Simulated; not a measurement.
# Cl4Te4Cd6, LDA: a self-consistent calculation at fixed positions

Program: an electronic-structure code (development build), plane waves with its own PAW datasets. The cell is a slab in vacuum. It was generated, and needn't be a real material.

## Input

Lengths are in Å, energies in eV and positions fractional. Keys for the starting density, mixing and convergence are left out.

```yaml
crystal:
  lattice:
    - [8.147873, 0.0, 0.0]
    - [-0.082227, -13.41846, 0.0]
    - [0.0, 0.0, 19.78091719]
  atoms:
    - { symbol: Cl, position: [0.8145, 0.376411, 0.54906899] }
    - { symbol: Cl, position: [0.770475, 0.869436, 0.52312186] }
    - { symbol: Cl, position: [0.482223, 0.106943, 0.42970707] }
    - { symbol: Cl, position: [0.354474, 0.617592, 0.44899354] }
    - { symbol: Te, position: [0.312943, 0.833689, 0.57029293] }
    - { symbol: Te, position: [0.933633, 0.148021, 0.44186798] }
    - { symbol: Te, position: [0.309093, 0.339397, 0.52507222] }
    - { symbol: Te, position: [0.864425, 0.595689, 0.43875661] }
    - { symbol: Cd, position: [0.467654, 0.828622, 0.45360632] }
    - { symbol: Cd, position: [0.679518, 0.135728, 0.51575896] }
    - { symbol: Cd, position: [0.062479, 0.744313, 0.50557845] }
    - { symbol: Cd, position: [0.444654, 0.483433, 0.56923557] }
    - { symbol: Cd, position: [0.094965, 0.007725, 0.49788803] }
    - { symbol: Cd, position: [0.05884, 0.44803, 0.48546217] }
kpoints:
  mp_grid: { grid: [3, 2, 1], shift: [0.0, 0.0, 0.0] }
magnetization:
  spin_polarized: false
scf:
  occupations: { method: fermi_dirac, width: 0.0632 }
  lower_state_search: "off"
hamiltonian:
  pseudopotentials: { kind: paw }
  xc: lda
efield:
  axis: 3
  dipole_correction: true
  amplitude: 0.283
basis:
  ecutwfc: 420
```

## Result

- Free energy: -80190.3289 eV per cell, -5727.8806 eV per atom (its zero depends on the PAW datasets)
- Energy extrapolated to zero smearing: -80190.2912 eV per cell
- Valence electrons: 212
- k-points at the start of the run: 4
- Spin: not polarised

Electrons near each atom are the smooth valence density's integral over a sphere (radii in Å: Cl 1.28, Te 1.40, Cd 1.40). The spheres may overlap, only waves up to 11 Å⁻¹ are summed, and the values aren't ionic charges.

| Atom | Electrons |
|---|---|
| Cl 1 | 6.12 |
| Cl 2 | 6.08 |
| Cl 3 | 6.15 |
| Cl 4 | 6.07 |
| Te 5 | 14.07 |
| Te 6 | 14.16 |
| Te 7 | 14.22 |
| Te 8 | 14.03 |
| Cd 9 | 18.55 |
| Cd 10 | 18.70 |
| Cd 11 | 18.63 |
| Cd 12 | 18.69 |
| Cd 13 | 18.61 |
| Cd 14 | 18.75 |

Long-wave Fourier components of the smooth valence density, as its integral over the cell times exp(-iG·r), in electrons:

| h k l | d, Å | Re | Im |
|---|---|---|---|
| 0 0 1 | 19.781 | -201 | -1.43 |
| 0 1 0 | 13.418 | -1.14 | 9.78 |
| 0 1 1 | 11.105 | 1.62 | -14.7 |
| 0 1 -1 | 11.105 | -1.46 | -2.73 |
| 0 0 2 | 9.890 | 171 | 2.75 |
| 1 0 0 | 8.148 | 11.7 | -21.3 |
| 0 1 2 | 7.962 | -0.82 | 16.2 |
| 0 1 -2 | 7.962 | 6.45 | -4.71 |
| 1 0 1 | 7.534 | -4.71 | 9.48 |
| 1 0 -1 | 7.534 | -22.5 | 30.8 |
| 1 -1 0 | 6.983 | -21.8 | 12.6 |
| 1 1 0 | 6.946 | 18.8 | 7.21 |
| 0 2 0 | 6.709 | 9.25 | 7.36 |
| 0 0 3 | 6.594 | -130 | -3.91 |

This state isn't known to be the ground state.
